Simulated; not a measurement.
# LuBi2Mg2, r2SCAN: a self-consistent calculation at fixed positions

Program: an electronic-structure code (development build), plane waves with its own PAW datasets. The cell is a known structure type with other elements put in, then strained and with its atoms displaced. It was generated, and needn't be a real material.

## Input

Lengths are in Å, energies in eV and positions fractional. Keys for the starting density, mixing and convergence are left out.

```yaml
crystal:
  lattice:
    - [2.370429, 4.073732, 0.003482]
    - [-2.343144, 4.057979, -0.005575]
    - [0.014652, -0.001956, 7.631512]
  atoms:
    - { symbol: Lu, position: [0.030195, 0.953774, 0.992332] }
    - { symbol: Bi, position: [0.724629, 0.675876, 0.240922] }
    - { symbol: Bi, position: [0.330216, 0.359614, 0.766715] }
    - { symbol: Mg, position: [0.730713, 0.631177, 0.682778] }
    - { symbol: Mg, position: [0.35014, 0.35931, 0.38905] }
kpoints:
  mp_grid: { grid: [5, 5, 3], shift: [0.5, 0.0, 0.0] }
magnetization:
  spin_polarized: false
scf:
  occupations: { method: fermi_dirac }
  lower_state_search: "off"
hamiltonian:
  pseudopotentials: { kind: paw }
  xc: r2scan
basis:
  ecutwfc: 500
```

## Result

- Free energy: -43419.9618 eV per cell, -8683.9924 eV per atom (its zero depends on the PAW datasets)
- Energy extrapolated to zero smearing: -43419.9247 eV per cell
- Valence electrons: 75
- k-points at the start of the run: 38
- Spin: not polarised

Electrons near each atom are the smooth valence density's integral over a sphere (radii in Å: Lu 1.40, Bi 1.40, Mg 1.40). The spheres may overlap, only waves up to 11 Å⁻¹ are summed, and the values aren't ionic charges.

| Atom | Electrons |
|---|---|
| Lu 1 | 22.74 |
| Bi 2 | 13.03 |
| Bi 3 | 13.16 |
| Mg 4 | 8.96 |
| Mg 5 | 8.82 |

Long-wave Fourier components of the smooth valence density, as its integral over the cell times exp(-iG·r), in electrons:

| h k l | d, Å | Re | Im |
|---|---|---|---|
| 0 0 1 | 7.631 | 14.5 | 3.55 |
| 1 0 0 | 4.090 | 7.18 | -1.07 |
| 0 1 0 | 4.066 | -2.76 | 6.68 |
| 1 1 0 | 4.066 | 0.26 | 7.21 |
| 0 0 2 | 3.816 | -4.30 | 4.68 |
| 1 0 1 | 3.609 | 28.6 | -2.34 |
| 1 0 -1 | 3.600 | 14.7 | -2.12 |
| 0 1 -1 | 3.594 | 16.3 | 9.85 |
| 1 1 -1 | 3.589 | 25.7 | -2.58 |
| 1 1 1 | 3.587 | 16.9 | 1.11 |
| 0 1 1 | 3.583 | 29.4 | 4.87 |
| 1 0 2 | 2.794 | 33.3 | -11.8 |
| 0 1 -2 | 2.787 | 15.4 | -0.64 |
| 1 0 -2 | 2.786 | 7.52 | -7.06 |

This state isn't known to be the ground state.
